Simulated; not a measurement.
# B4Mo2, revPBE: a self-consistent calculation at fixed positions

Program: an electronic-structure code (development build), plane waves with its own PAW datasets. The cell is strained, with displaced atoms. It was generated, and needn't be a real material.

## Input

Lengths are in Å, energies in eV and positions fractional. Keys for the starting density, mixing and convergence are left out.

```yaml
crystal:
  lattice:
    - [4.433651, 2.4207, -0.234597]
    - [-1.593805, 2.621482, -0.031883]
    - [-0.10702, -0.100661, 3.075422]
  atoms:
    - { symbol: B, position: [0.151356, 0.470778, 0.496345] }
    - { symbol: B, position: [0.66183, 0.998229, 0.510002] }
    - { symbol: B, position: [0.316372, 0.002763, 0.487985] }
    - { symbol: B, position: [0.817681, 0.503433, 0.498273] }
    - { symbol: Mo, position: [0.997032, 0.986279, 0.983615] }
    - { symbol: Mo, position: [0.513279, 0.502998, 0.00257] }
kpoints:
  mp_grid: { grid: [4, 6, 6], shift: [0.5, 0.0, 0.0] }
magnetization:
  spin_polarized: false
scf:
  occupations: { method: cold, width: 0.042 }
  lower_state_search: "off"
hamiltonian:
  pseudopotentials: { kind: paw }
  xc: revpbe
basis:
  ecutwfc: 420
```

## Result

- Free energy: -10548.9245 eV per cell, -1758.1541 eV per atom (its zero depends on the PAW datasets)
- Energy extrapolated to zero smearing: -10548.9242 eV per cell
- Valence electrons: 40
- k-points at the start of the run: 72
- Spin: not polarised

Electrons near each atom are the smooth valence density's integral over a sphere (radii in Å: B 1.15, Mo 1.40). The spheres may overlap, only waves up to 11 Å⁻¹ are summed, and the values aren't ionic charges.

| Atom | Electrons |
|---|---|
| B 1 | 3.72 |
| B 2 | 3.81 |
| B 3 | 3.70 |
| B 4 | 3.91 |
| Mo 5 | 13.52 |
| Mo 6 | 13.46 |

Long-wave Fourier components of the smooth valence density, as the integral over the cell of the density times exp(-iG·r), in electrons:

| h k l | d, Å | Re | Im |
|---|---|---|---|
| 1 0 0 | 5.029 | 0.18 | 1.23 |
| 0 0 1 | 3.065 | 9.97 | 0.62 |
| 0 1 0 | 3.064 | -0.01 | 0.58 |
| 1 0 -1 | 2.733 | 0.07 | -0.15 |
| 1 -1 0 | 2.674 | 11.5 | -1.03 |
| 1 1 0 | 2.562 | 10.5 | -0.33 |
| 1 0 1 | 2.515 | -0.23 | 1.35 |
| 2 0 0 | 2.515 | 10.2 | -1.23 |
| 0 1 -1 | 2.194 | 0.01 | 0.04 |
| 0 1 1 | 2.141 | -0.09 | 1.27 |
| 1 -1 -1 | 2.044 | 10.1 | -0.94 |
| 2 0 -1 | 2.040 | 10.2 | -0.79 |
| 1 1 -1 | 2.035 | 10.4 | -0.21 |
| 2 -1 0 | 1.991 | 0.06 | 0.40 |

This state isn't known to be the ground state.
